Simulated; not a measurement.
# Zr2Sn2Pd, a composed functional: a self-consistent calculation at fixed positions

Program: an electronic-structure code (development build), plane waves with its own PAW datasets. The cell is a crystal's, with a point defect. It was generated, and needn't be a real material.

## Input

Lengths are in Å, energies in eV and positions fractional. Keys for the starting density, mixing and convergence are left out.

```yaml
crystal:
  lattice:
    - [-6.519067, 3.419659, 3.325044]
    - [3.130539, -0.028961, 3.096017]
    - [3.130245, 3.189748, -0.028666]
  atoms:
    - { symbol: Zr, position: [0.000906, 0.972863, 0.006872] }
    - { symbol: Zr, position: [0.524387, 0.483645, 0.477321] }
    - { symbol: Sn, position: [0.117824, 0.409856, 0.336988] }
    - { symbol: Sn, position: [0.62981, 0.851155, 0.914905] }
    - { symbol: Pd, position: [0.217601, 0.728658, 0.751189] }
kpoints:
  mp_grid: { grid: [2, 3, 3], shift: [0, 0, 0] }
magnetization:
  spin_polarized: false
scf:
  occupations: { method: fermi_dirac }
hamiltonian:
  pseudopotentials: { kind: paw }
  xc:
    exchange: pbe
    correlation: pbe
    exx: { coeff: 0.19, omega: 0.28 }
basis:
  ecutwfc: 420
```

## Result

The hybrid ran on the mesh above. Its free energy and density were then corrected to a 3×5×5 mesh, by adding the change that a PBE run showed between the two meshes.

- Free energy: -27398.6639 eV per cell, -5479.7328 eV per atom (its zero depends on the PAW datasets)
- Valence electrons: 70
- k-points at the start of the run: 10
- Spin: not polarised

Electrons near each atom are the smooth valence density's integral over a sphere (radii in Å: Zr 1.40, Sn 1.40, Pd 1.40). The spheres may overlap, only waves up to 11 Å⁻¹ are summed, and the values aren't ionic charges.

| Atom | Electrons |
|---|---|
| Zr 1 | 10.02 |
| Zr 2 | 9.98 |
| Sn 3 | 12.75 |
| Sn 4 | 12.72 |
| Pd 5 | 17.37 |

Long-wave Fourier components of the smooth valence density, as its integral over the cell times exp(-iG·r), in electrons:

| h k l | d, Å | Re | Im |
|---|---|---|---|
| 1 0 0 | 7.650 | 4.19 | -14.2 |
| 0 0 1 | 3.855 | 3.64 | 8.88 |
| 2 0 0 | 3.825 | 2.20 | -27.5 |
| 1 -1 -1 | 3.778 | -0.85 | 15.7 |
| 0 1 0 | 3.773 | -4.30 | 16.6 |
| 1 0 -1 | 3.671 | 0.51 | 14.1 |
| 1 -1 0 | 3.667 | -0.29 | 14.6 |
| 0 1 1 | 3.625 | 1.45 | 19.9 |
| 1 0 1 | 3.252 | 8.03 | 1.95 |
| 2 -1 -1 | 3.191 | 6.00 | -1.75 |
| 1 1 0 | 3.158 | 6.79 | 5.17 |
| 2 -1 0 | 2.979 | -6.03 | 15.1 |
| 2 0 -1 | 2.945 | -2.09 | 11.2 |
| 1 1 1 | 2.932 | -4.97 | 12.0 |

This state isn't known to be the ground state.
